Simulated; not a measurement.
# Cr2Se6P2, PBE +U: a self-consistent calculation at fixed positions

Program: an electronic-structure code (development build), plane waves with its own PAW datasets. The cell is a known structure type with other elements put in, at an estimated volume. It was generated, and needn't be a real material.

## Input

Lengths are in Å, energies in eV and positions fractional. Keys for the starting density, mixing and convergence are left out.

```yaml
crystal:
  lattice:
    - [6.32456042, 0.0, 0.0]
    - [3.16228072, -5.48199632, 0.0]
    - [2.11460068, 0.0, -6.84808095]
  atoms:
    - { symbol: Cr, position: [0.333, 0.334, 0.0], spin: 3.0 }
    - { symbol: Cr, position: [0.667, 0.666, 0.0], spin: 3.0 }
    - { symbol: Se, position: [0.751, 0.0, 0.753] }
    - { symbol: Se, position: [0.249, 0.0, 0.247] }
    - { symbol: P, position: [0.057, 0.0, 0.829] }
    - { symbol: P, position: [0.943, 0.0, 0.171] }
    - { symbol: Se, position: [0.414, 0.668, 0.752] }
    - { symbol: Se, position: [0.918, 0.668, 0.248] }
    - { symbol: Se, position: [0.586, 0.332, 0.248] }
    - { symbol: Se, position: [0.082, 0.332, 0.752] }
kpoints:
  mp_grid: { grid: [4, 4, 3], shift: [0.0, 0.5, 0.5] }
magnetization:
  spin_polarized: true
  magnetic_field: -15.99
scf:
  occupations: { method: gaussian, width: 0.0379 }
hamiltonian:
  pseudopotentials: { kind: paw }
  xc: pbe
  hubbard:
    projectors: all-electron-ortho-atomic
    sites: [{ species: Cr, l: d, u_eff: 5.75 }]
basis:
  ecutwfc: 420
```

## Result

- Free energy: -41079.1593 eV per cell, -4107.9159 eV per atom (its zero depends on the PAW datasets)
- Energy extrapolated to zero smearing: -41079.1593 eV per cell
- Valence electrons: 134
- k-points at the start of the run: 24 (the crystal's symmetry wasn't imposed)
- Spin: collinear
- Total spin moment of the cell: about -8.0 μB

Electrons near each atom are the smooth valence density's integral over a sphere (radii in Å: Cr 1.40, Se 1.40, P 1.39). The spheres may overlap, only waves up to 11 Å⁻¹ are summed, and the values aren't ionic charges. The spin moments are the program's own, from other spheres that don't overlap.

| Atom | Electrons | Spin moment, μB |
|---|---|---|
| Cr 1 | 12.94 | -3.87 |
| Cr 2 | 12.94 | -3.87 |
| Se 3 | 15.13 | 0.10 |
| Se 4 | 15.16 | 0.05 |
| P 5 | 5.16 | -0.04 |
| P 6 | 5.17 | -0.04 |
| Se 7 | 15.15 | 0.06 |
| Se 8 | 15.14 | 0.09 |
| Se 9 | 15.14 | 0.09 |
| Se 10 | 15.15 | 0.06 |

Long-wave Fourier components of the smooth valence density, as its integral over the cell times exp(-iG·r), in electrons:

| h k l | d, Å | Re | Im |
|---|---|---|---|
| 0 0 1 | 6.848 | 30.5 | 0.00 |
| 0 1 0 | 5.482 | -4.69 | 0.00 |
| 1 1 0 | 5.292 | -4.93 | -0.07 |
| 1 0 0 | 5.292 | -4.93 | -0.07 |
| 1 1 1 | 4.835 | -6.53 | -0.01 |
| 1 0 1 | 4.835 | -6.53 | -0.01 |
| 0 1 1 | 4.280 | -8.33 | -0.04 |
| 0 1 -1 | 4.280 | -8.33 | 0.04 |
| 1 1 -1 | 3.745 | -10.0 | 0.02 |
| 1 0 -1 | 3.745 | -10.0 | 0.02 |
| 0 0 2 | 3.424 | -52.2 | 0.00 |
| 1 1 2 | 3.288 | -11.4 | 0.05 |
| 1 0 2 | 3.288 | -11.4 | 0.05 |
| 1 2 0 | 3.127 | 22.3 | 0.00 |

This state isn't known to be the ground state.
